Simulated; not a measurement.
# Ga2Nb2N2, r2SCANh: a self-consistent calculation at fixed positions

Program: an electronic-structure code (development build), plane waves with its own PAW datasets. The cell is a known structure type with other elements put in, then strained and with its atoms displaced. It was generated, and needn't be a real material.

## Input

Lengths are in Å, energies in eV and positions fractional. Keys for the starting density, mixing and convergence are left out.

```yaml
crystal:
  lattice:
    - [3.35036, 0.002427, 0.03175]
    - [0.002427, 3.337298, 0.025014]
    - [0.067217, 0.052958, 7.10854]
  atoms:
    - { symbol: Ga, position: [0.010534, 0.492318, 0.081332] }
    - { symbol: Ga, position: [0.504164, 0.996286, 0.91736] }
    - { symbol: Nb, position: [0.001758, 0.49749, 0.64598], spin: 1.0 }
    - { symbol: Nb, position: [0.509879, 0.993704, 0.346261], spin: 1.0 }
    - { symbol: "N", position: [0.002793, 0.499353, 0.329347] }
    - { symbol: "N", position: [0.488988, 0.004124, 0.673349] }
kpoints:
  mp_grid: { grid: [3, 3, 2], shift: [0, 0, 0] }
magnetization:
  spin_polarized: true
scf:
  occupations: { method: fermi_dirac }
hamiltonian:
  pseudopotentials: { kind: paw }
  xc: r2scanh
basis:
  ecutwfc: 500
```

## Result

The hybrid ran on the mesh above. Its free energy and density were then corrected to a 5×5×3 mesh, by adding the change that an r2SCAN run showed between the two meshes.

- Free energy: -17476.0881 eV per cell, -2912.6813 eV per atom (its zero depends on the PAW datasets)
- Valence electrons: 62
- k-points at the start of the run: 10
- Spin: collinear
- Total spin moment of the cell: about 0.1 μB

Electrons near each atom are the smooth valence density's integral over a sphere (radii in Å: Ga 1.40, Nb 1.40, N 1.02). The spheres may overlap, only waves up to 11 Å⁻¹ are summed, and the values aren't ionic charges. The spin moments are the program's own, from other spheres that don't overlap.

| Atom | Electrons | Spin moment, μB |
|---|---|---|
| Ga 1 | 12.79 | 0.00 |
| Ga 2 | 12.84 | 0.01 |
| Nb 3 | 11.27 | 0.90 |
| Nb 4 | 11.25 | -0.92 |
| N 5 | 5.06 | -0.02 |
| N 6 | 5.06 | 0.03 |

Long-wave Fourier components of the smooth valence density, as its integral over the cell times exp(-iG·r), in electrons:

| h k l | d, Å | Re | Im |
|---|---|---|---|
| 0 0 1 | 7.107 | 3.14 | -0.21 |
| 0 0 2 | 3.554 | 1.25 | -0.10 |
| 1 0 0 | 3.350 | 0.01 | -0.33 |
| 0 1 0 | 3.337 | 0.00 | -0.16 |
| 1 0 1 | 3.053 | -0.15 | -4.35 |
| 0 1 1 | 3.038 | 0.36 | 3.75 |
| 1 0 -1 | 3.008 | -0.48 | 3.64 |
| 0 1 -1 | 3.003 | 0.24 | -4.28 |
| 1 0 2 | 2.461 | -0.45 | -19.2 |
| 0 1 2 | 2.451 | -1.51 | 18.9 |
| 1 0 -2 | 2.415 | 1.77 | 18.5 |
| 0 1 -2 | 2.415 | 0.14 | -18.8 |
| 0 0 3 | 2.369 | 15.3 | 0.54 |
| 1 1 0 | 2.366 | -31.0 | 0.17 |

This state isn't known to be the ground state.
